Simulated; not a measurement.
# Sb2TbCl6, r2SCAN: a self-consistent calculation at fixed positions

Program: an electronic-structure code (development build), plane waves with its own PAW datasets. The cell is a known structure type with other elements put in, at an estimated volume. It was generated, and needn't be a real material.

## Input

Lengths are in Å, energies in eV and positions fractional. Keys for the starting density, mixing and convergence are left out.

```yaml
crystal:
  lattice:
    - [0.0, 5.004741, 5.004741]
    - [5.004741, 0.0, 5.004741]
    - [5.004741, 5.004741, 0.0]
  atoms:
    - { symbol: Sb, position: [0.25, 0.25, 0.25] }
    - { symbol: Sb, position: [0.75, 0.75, 0.75] }
    - { symbol: Tb, position: [0.0, 0.0, 0.0] }
    - { symbol: Cl, position: [0.2306, 0.7694, 0.2306] }
    - { symbol: Cl, position: [0.2306, 0.7694, 0.7694] }
    - { symbol: Cl, position: [0.7694, 0.2306, 0.7694] }
    - { symbol: Cl, position: [0.7694, 0.2306, 0.2306] }
    - { symbol: Cl, position: [0.2306, 0.2306, 0.7694] }
    - { symbol: Cl, position: [0.7694, 0.7694, 0.2306] }
kpoints:
  mp_grid: { grid: [3, 3, 3], shift: [0.0, 0.0, 0.0] }
magnetization:
  spin_polarized: false
scf:
  occupations: { method: fermi_dirac }
  lower_state_search: standard
hamiltonian:
  pseudopotentials: { kind: paw }
  xc: r2scan
basis:
  ecutwfc: 500
```

## Result

- Free energy: -29454.7819 eV per cell, -3272.7535 eV per atom (its zero depends on the PAW datasets)
- Energy extrapolated to zero smearing: -29454.6032 eV per cell
- Valence electrons: 91
- k-points at the start of the run: 14 (the crystal's symmetry wasn't imposed)
- Spin: not polarised

Electrons near each atom are the smooth valence density's integral over a sphere (radii in Å: Sb 1.40, Tb 1.40, Cl 1.28). The spheres may overlap, only waves up to 11 Å⁻¹ are summed, and the values aren't ionic charges.

| Atom | Electrons |
|---|---|
| Sb 1 | 12.56 |
| Sb 2 | 12.56 |
| Tb 3 | 17.73 |
| Cl 4 | 6.30 |
| Cl 5 | 6.30 |
| Cl 6 | 6.30 |
| Cl 7 | 6.30 |
| Cl 8 | 6.30 |
| Cl 9 | 6.30 |

Long-wave Fourier components of the smooth valence density, as its integral over the cell times exp(-iG·r), in electrons:

| h k l | d, Å | Re | Im |
|---|---|---|---|
| 0 0 1 | 5.779 | 20.3 | 0.00 |
| 0 1 0 | 5.779 | 20.3 | 0.00 |
| 1 0 0 | 5.779 | 20.3 | 0.00 |
| 1 1 1 | 5.779 | 20.3 | 0.00 |
| 0 1 1 | 5.005 | 3.30 | 0.00 |
| 1 0 1 | 5.005 | 3.30 | 0.00 |
| 1 1 0 | 5.005 | 3.30 | 0.00 |
| 0 1 -1 | 3.539 | 24.6 | 0.00 |
| 1 0 -1 | 3.539 | 24.6 | 0.00 |
| 1 1 2 | 3.539 | 24.6 | 0.00 |
| 1 2 1 | 3.539 | 24.6 | 0.00 |
| 1 -1 0 | 3.539 | 24.6 | 0.00 |
| 2 1 1 | 3.539 | 24.6 | 0.00 |
| 0 1 2 | 3.018 | 10.8 | 0.00 |

This state isn't known to be the ground state.
